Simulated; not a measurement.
# YSi2Pd2, r2SCAN: a self-consistent calculation at fixed positions

Program: an electronic-structure code (development build), plane waves with its own PAW datasets. The cell is a known structure type with other elements put in, then strained and with its atoms displaced. It was generated, and needn't be a real material.

## Input

Lengths are in Å, energies in eV and positions fractional. Keys for the starting density, mixing and convergence are left out.

```yaml
crystal:
  lattice:
    - [-0.019021, 4.123263, 0.019718]
    - [4.114884, -0.019021, 0.003831]
    - [2.043413, 2.028867, -4.811851]
  atoms:
    - { symbol: "Y", position: [0.007466, 0.961674, 0.023209] }
    - { symbol: Si, position: [0.421737, 0.4081, 0.234529] }
    - { symbol: Si, position: [0.62215, 0.637251, 0.744936] }
    - { symbol: Pd, position: [0.736236, 0.252955, 0.516016] }
    - { symbol: Pd, position: [0.233138, 0.761802, 0.521061] }
kpoints:
  mp_grid: { grid: [5, 5, 4], shift: [0.0, 0.0, 0.0] }
magnetization:
  spin_polarized: false
scf:
  occupations: { method: fermi_dirac, width: 0.0301 }
  lower_state_search: "off"
hamiltonian:
  pseudopotentials: { kind: paw }
  xc: r2scan
basis:
  ecutwfc: 500
```

## Result

- Free energy: -19113.7490 eV per cell, -3822.7498 eV per atom (its zero depends on the PAW datasets)
- Energy extrapolated to zero smearing: -19113.7460 eV per cell
- Valence electrons: 55
- k-points at the start of the run: 51
- Spin: not polarised

Electrons near each atom are the smooth valence density's integral over a sphere (radii in Å: Y 1.40, Si 1.40, Pd 1.40). The spheres may overlap, only waves up to 11 Å⁻¹ are summed, and the values aren't ionic charges.

| Atom | Electrons |
|---|---|
| Y 1 | 8.86 |
| Si 2 | 3.76 |
| Si 3 | 4.04 |
| Pd 4 | 17.76 |
| Pd 5 | 17.73 |

Long-wave Fourier components of the smooth valence density, as its integral over the cell times exp(-iG·r), in electrons:

| h k l | d, Å | Re | Im |
|---|---|---|---|
| 0 0 1 | 4.824 | -21.9 | 2.37 |
| 1 0 0 | 3.804 | 3.92 | 0.12 |
| 0 1 0 | 3.788 | 4.43 | 1.96 |
| 0 1 1 | 3.782 | 2.89 | 1.04 |
| 1 0 1 | 3.778 | 4.39 | -1.10 |
| 1 -1 0 | 2.926 | -15.8 | -4.71 |
| 1 1 1 | 2.899 | -15.8 | 1.32 |
| 1 0 -1 | 2.547 | 4.30 | 0.18 |
| 0 1 -1 | 2.536 | 4.33 | 1.43 |
| 0 1 2 | 2.531 | 6.10 | -0.56 |
| 1 0 2 | 2.524 | 4.31 | -1.33 |
| 1 -1 -1 | 2.508 | 23.3 | 4.49 |
| 1 -1 1 | 2.496 | 23.3 | -1.18 |
| 1 1 0 | 2.494 | 23.8 | 1.69 |

This state isn't known to be the ground state.
